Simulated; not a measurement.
# K2LiAlF6, PBE: a self-consistent calculation at fixed positions

Program: an electronic-structure code (development build), plane waves with its own PAW datasets. The cell is strained, with displaced atoms. It was generated, and needn't be a real material.

## Input

Lengths are in Å, energies in eV and positions fractional. Keys for the starting density, mixing and convergence are left out.

```yaml
crystal:
  lattice:
    - [-0.022442, 3.975815, 3.910827]
    - [4.013101, -0.043691, 3.932076]
    - [3.986014, 3.969979, -0.016605]
  atoms:
    - { symbol: K, position: [0.194188, 0.229524, 0.291058] }
    - { symbol: K, position: [0.726458, 0.770459, 0.740365] }
    - { symbol: Li, position: [0.449755, 0.487137, 0.549531] }
    - { symbol: Al, position: [0.003917, 0.986847, 0.994128] }
    - { symbol: F, position: [0.777098, 0.245627, 0.223032] }
    - { symbol: F, position: [0.257225, 0.759671, 0.255956] }
    - { symbol: F, position: [0.238901, 0.763718, 0.758018] }
    - { symbol: F, position: [0.787617, 0.209757, 0.76373] }
    - { symbol: F, position: [0.253745, 0.207102, 0.758622] }
    - { symbol: F, position: [0.755585, 0.793694, 0.21828] }
kpoints:
  mp_grid: { grid: [4, 4, 4], shift: [0.5, 0.5, 0.5] }
magnetization:
  spin_polarized: false
scf:
  occupations: { method: fermi_dirac }
  lower_state_search: "off"
hamiltonian:
  pseudopotentials: { kind: paw }
  xc: pbe
basis:
  ecutwfc: 420
```

## Result

- Free energy: -8682.6194 eV per cell, -868.2619 eV per atom (its zero depends on the PAW datasets)
- Energy extrapolated to zero smearing: -8682.6194 eV per cell
- Valence electrons: 66
- k-points at the start of the run: 32
- Spin: not polarised

Electrons near each atom are the smooth valence density's integral over a sphere (radii in Å: K 1.40, Li 1.40, Al 1.40, F 0.96). The spheres may overlap, only waves up to 11 Å⁻¹ are summed, and the values aren't ionic charges.

| Atom | Electrons |
|---|---|
| K 1 | 7.90 |
| K 2 | 7.87 |
| Li 3 | 3.27 |
| Al 4 | 4.12 |
| F 5 | 6.73 |
| F 6 | 6.72 |
| F 7 | 6.77 |
| F 8 | 6.78 |
| F 9 | 6.77 |
| F 10 | 6.78 |

Long-wave Fourier components of the smooth valence density, as its integral over the cell times exp(-iG·r), in electrons:

| h k l | d, Å | Re | Im |
|---|---|---|---|
| 0 1 0 | 4.629 | 6.95 | 0.06 |
| 1 0 0 | 4.595 | 3.26 | -0.61 |
| 0 0 1 | 4.588 | 0.33 | 1.05 |
| 1 1 1 | 4.562 | 0.12 | -0.14 |
| 0 1 1 | 4.011 | 2.81 | 1.78 |
| 1 0 1 | 3.994 | 3.30 | 1.33 |
| 1 1 0 | 3.930 | 3.86 | -3.27 |
| 1 -1 0 | 2.848 | 1.06 | 5.19 |
| 0 1 -1 | 2.815 | 1.46 | -0.28 |
| 1 1 2 | 2.813 | 1.01 | 2.75 |
| 1 2 1 | 2.808 | 1.40 | 1.81 |
| 1 0 -1 | 2.805 | 0.11 | 5.57 |
| 2 1 1 | 2.788 | 0.25 | 6.14 |
| 0 2 1 | 2.424 | 2.17 | 0.95 |

This state isn't known to be the ground state.
